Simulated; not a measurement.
# B2Co3Hf, a composed functional: a self-consistent calculation at fixed positions

Program: an electronic-structure code (development build), plane waves with its own PAW datasets. The cell is disordered. It was generated, and needn't be a real material.

## Input

Lengths are in Å, energies in eV and positions fractional. Keys for the starting density, mixing and convergence are left out.

```yaml
crystal:
  lattice:
    - [4.337235, -0.501648, 0.474541]
    - [-0.685637, 3.735017, -0.550708]
    - [-0.082036, -0.154287, 4.438616]
  atoms:
    - { symbol: B, position: [0.608333, 0.831482, 0.116295] }
    - { symbol: B, position: [0.479642, 0.492808, 0.787912] }
    - { symbol: Co, position: [0.741595, 0.403507, 0.386237] }
    - { symbol: Co, position: [0.895056, 0.391673, 0.871643] }
    - { symbol: Co, position: [0.434452, 0.952009, 0.664008] }
    - { symbol: Hf, position: [0.153169, 0.035372, 0.205422] }
kpoints:
  mp_grid: { grid: [4, 5, 4], shift: [0.5, 0.0, 0.5] }
magnetization:
  spin_polarized: false
scf:
  occupations: { method: fermi_dirac, width: 0.0181 }
  lower_state_search: "off"
hamiltonian:
  pseudopotentials: { kind: paw }
  xc: { exchange: { rpw86: 0.12, rpbe: 0.88 }, correlation: lyp }
basis:
  ecutwfc: 420
```

## Result

- Free energy: -31443.9383 eV per cell, -5240.6564 eV per atom (its zero depends on the PAW datasets)
- Energy extrapolated to zero smearing: -31443.9347 eV per cell
- Valence electrons: 83
- k-points at the start of the run: 40
- Spin: not polarised

Electrons near each atom are the smooth valence density's integral over a sphere (radii in Å: B 1.15, Co 1.39, Hf 1.40). The spheres may overlap, only waves up to 11 Å⁻¹ are summed, and the values aren't ionic charges.

| Atom | Electrons |
|---|---|
| B 1 | 2.94 |
| B 2 | 3.14 |
| Co 3 | 17.20 |
| Co 4 | 17.02 |
| Co 5 | 17.22 |
| Hf 6 | 24.26 |

Long-wave Fourier components of the smooth valence density, as its integral over the cell times exp(-iG·r), in electrons:

| h k l | d, Å | Re | Im |
|---|---|---|---|
| 0 0 1 | 4.370 | -0.58 | -6.10 |
| 1 0 0 | 4.181 | 5.68 | 1.52 |
| 0 1 0 | 3.613 | 9.19 | -15.2 |
| 1 -1 0 | 3.243 | -17.8 | -23.1 |
| 1 0 1 | 3.089 | 9.20 | -17.7 |
| 0 1 -1 | 3.022 | 4.78 | 5.99 |
| 1 0 -1 | 2.957 | 20.8 | 7.52 |
| 1 -1 1 | 2.849 | -9.39 | -19.2 |
| 0 1 1 | 2.596 | -5.06 | -8.89 |
| 1 -1 -1 | 2.414 | 20.0 | 29.0 |
| 1 1 0 | 2.408 | 1.46 | -40.5 |
| 0 0 2 | 2.185 | -15.8 | 3.88 |
| 1 1 -1 | 2.181 | 3.17 | 15.3 |
| 2 -1 0 | 2.095 | 6.62 | -18.8 |

This state isn't known to be the ground state.
